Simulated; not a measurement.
# O7SrAl2B2, PBE: a self-consistent calculation at fixed positions

Program: an electronic-structure code (development build), plane waves with its own PAW datasets. The cell is strained, with displaced atoms. It was generated, and needn't be a real material.

## Input

Lengths are in Å, energies in eV and positions fractional. Keys for the starting density, mixing and convergence are left out.

```yaml
crystal:
  lattice:
    - [2.388441, 4.127351, -0.005796]
    - [-2.409502, 4.13951, -0.014885]
    - [0.021808, -2.775043, 7.796276]
  atoms:
    - { symbol: O, position: [0.446519, 0.481175, 0.492858] }
    - { symbol: O, position: [0.285138, 0.981957, 0.80435] }
    - { symbol: O, position: [0.545394, 0.291929, 0.81058] }
    - { symbol: O, position: [0.950408, 0.50454, 0.801392] }
    - { symbol: O, position: [0.465235, 0.076165, 0.220981] }
    - { symbol: O, position: [0.057703, 0.673251, 0.206143] }
    - { symbol: O, position: [0.659564, 0.496068, 0.189855] }
    - { symbol: Sr, position: [0.015562, 0.986475, 0.978773] }
    - { symbol: Al, position: [0.579929, 0.593216, 0.707194] }
    - { symbol: Al, position: [0.410139, 0.455275, 0.30325] }
    - { symbol: B, position: [0.697575, 0.73828, 0.202329] }
    - { symbol: B, position: [0.267322, 0.27668, 0.786074] }
kpoints:
  mp_grid: { grid: [5, 5, 3], shift: [0.0, 0.0, 0.0] }
magnetization:
  spin_polarized: false
scf:
  occupations: { method: fermi_dirac }
  lower_state_search: "off"
hamiltonian:
  pseudopotentials: { kind: paw }
  xc: pbe
basis:
  ecutwfc: 420
```

## Result

- Free energy: -8915.4192 eV per cell, -742.9516 eV per atom (its zero depends on the PAW datasets)
- Energy extrapolated to zero smearing: -8915.4192 eV per cell
- Valence electrons: 64
- k-points at the start of the run: 38
- Spin: not polarised

Electrons near each atom are the smooth valence density's integral over a sphere (radii in Å: O 0.95, Sr 1.40, Al 1.40, B 1.15). The spheres may overlap, only waves up to 11 Å⁻¹ are summed, and the values aren't ionic charges.

| Atom | Electrons |
|---|---|
| O 1 | 5.95 |
| O 2 | 5.96 |
| O 3 | 5.97 |
| O 4 | 6.05 |
| O 5 | 5.95 |
| O 6 | 5.90 |
| O 7 | 6.07 |
| Sr 8 | 8.23 |
| Al 9 | 4.56 |
| Al 10 | 6.45 |
| B 11 | 5.20 |
| B 12 | 5.43 |

Long-wave Fourier components of the smooth valence density, as its integral over the cell times exp(-iG·r), in electrons:

| h k l | d, Å | Re | Im |
|---|---|---|---|
| 0 0 1 | 7.789 | 13.3 | 0.44 |
| 0 1 0 | 4.090 | -5.72 | -2.00 |
| 1 0 0 | 4.077 | -5.49 | -3.24 |
| 1 1 -1 | 4.074 | -5.80 | -3.53 |
| 0 1 -1 | 3.925 | 1.42 | -1.93 |
| 1 0 -1 | 3.902 | 4.92 | -1.62 |
| 0 0 2 | 3.895 | -18.2 | 3.79 |
| 1 1 0 | 3.891 | 3.37 | 2.06 |
| 1 1 -2 | 3.382 | 16.5 | 1.08 |
| 1 0 1 | 3.379 | 13.6 | 4.39 |
| 0 1 1 | 3.379 | 16.0 | 2.42 |
| 0 1 -2 | 3.116 | -2.03 | -1.85 |
| 1 0 -2 | 3.098 | -0.11 | -1.93 |
| 1 1 1 | 3.089 | 3.15 | -2.24 |

This state isn't known to be the ground state.
